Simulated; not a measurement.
# Mo6Sn2, a composed functional: a self-consistent calculation at fixed positions

Program: an electronic-structure code (development build), plane waves with its own PAW datasets. The cell is strained, with displaced atoms. It was generated, and needn't be a real material.

## Input

Lengths are in Å, energies in eV and positions fractional. Keys for the starting density, mixing and convergence are left out.

```yaml
crystal:
  lattice:
    - [5.163924, 0.02379, 0.039769]
    - [0.02379, 5.122477, 0.012847]
    - [0.039769, 0.012847, 5.193396]
  atoms:
    - { symbol: Mo, position: [0.297473, 0.932266, 0.470621] }
    - { symbol: Mo, position: [0.468661, 0.761336, 0.925577] }
    - { symbol: Mo, position: [0.807083, 0.038005, 0.524361] }
    - { symbol: Mo, position: [0.486302, 0.248726, 0.00413] }
    - { symbol: Mo, position: [0.022481, 0.513287, 0.752879] }
    - { symbol: Mo, position: [0.026645, 0.503185, 0.292198] }
    - { symbol: Sn, position: [0.04035, 0.002179, 0.023786] }
    - { symbol: Sn, position: [0.479783, 0.458999, 0.480516] }
kpoints:
  mp_grid: { grid: [4, 4, 4], shift: [0.0, 0.0, 0.5] }
magnetization:
  spin_polarized: false
scf:
  occupations: { method: fermi_dirac }
  lower_state_search: "off"
hamiltonian:
  pseudopotentials: { kind: paw }
  xc:
    exchange: { pbe: { weight: 1.0, kappa: 0.981, mu: 0.2199 } }
    correlation: pbe
basis:
  ecutwfc: 420
```

## Result

- Free energy: -41804.2550 eV per cell, -5225.5319 eV per atom (its zero depends on the PAW datasets)
- Energy extrapolated to zero smearing: -41804.1467 eV per cell
- Valence electrons: 112
- k-points at the start of the run: 32
- Spin: not polarised

Electrons near each atom are the smooth valence density's integral over a sphere (radii in Å: Mo 1.40, Sn 1.40). The spheres may overlap, only waves up to 11 Å⁻¹ are summed, and the values aren't ionic charges.

| Atom | Electrons |
|---|---|
| Mo 1 | 12.91 |
| Mo 2 | 12.87 |
| Mo 3 | 12.70 |
| Mo 4 | 12.78 |
| Mo 5 | 12.82 |
| Mo 6 | 12.89 |
| Sn 7 | 12.71 |
| Sn 8 | 12.80 |

Long-wave Fourier components of the smooth valence density, as its integral over the cell times exp(-iG·r), in electrons:

| h k l | d, Å | Re | Im |
|---|---|---|---|
| 0 0 1 | 5.193 | -3.73 | 1.78 |
| 1 0 0 | 5.163 | 0.36 | -11.2 |
| 0 1 0 | 5.122 | 0.01 | 0.10 |
| 1 0 1 | 3.690 | -4.56 | -5.86 |
| 0 1 1 | 3.656 | 0.02 | -0.85 |
| 1 1 0 | 3.653 | 6.57 | 3.36 |
| 0 1 -1 | 3.638 | 8.61 | 0.06 |
| 1 0 -1 | 3.634 | 1.15 | -0.36 |
| 1 -1 0 | 3.620 | -6.50 | 0.39 |
| 1 1 1 | 3.008 | -1.97 | -4.80 |
| 1 -1 1 | 2.980 | -0.94 | -6.51 |
| 1 1 -1 | 2.968 | -3.97 | -2.08 |
| 1 -1 -1 | 2.959 | 10.1 | -1.70 |
| 0 0 2 | 2.596 | 24.3 | 8.50 |

This state isn't known to be the ground state.
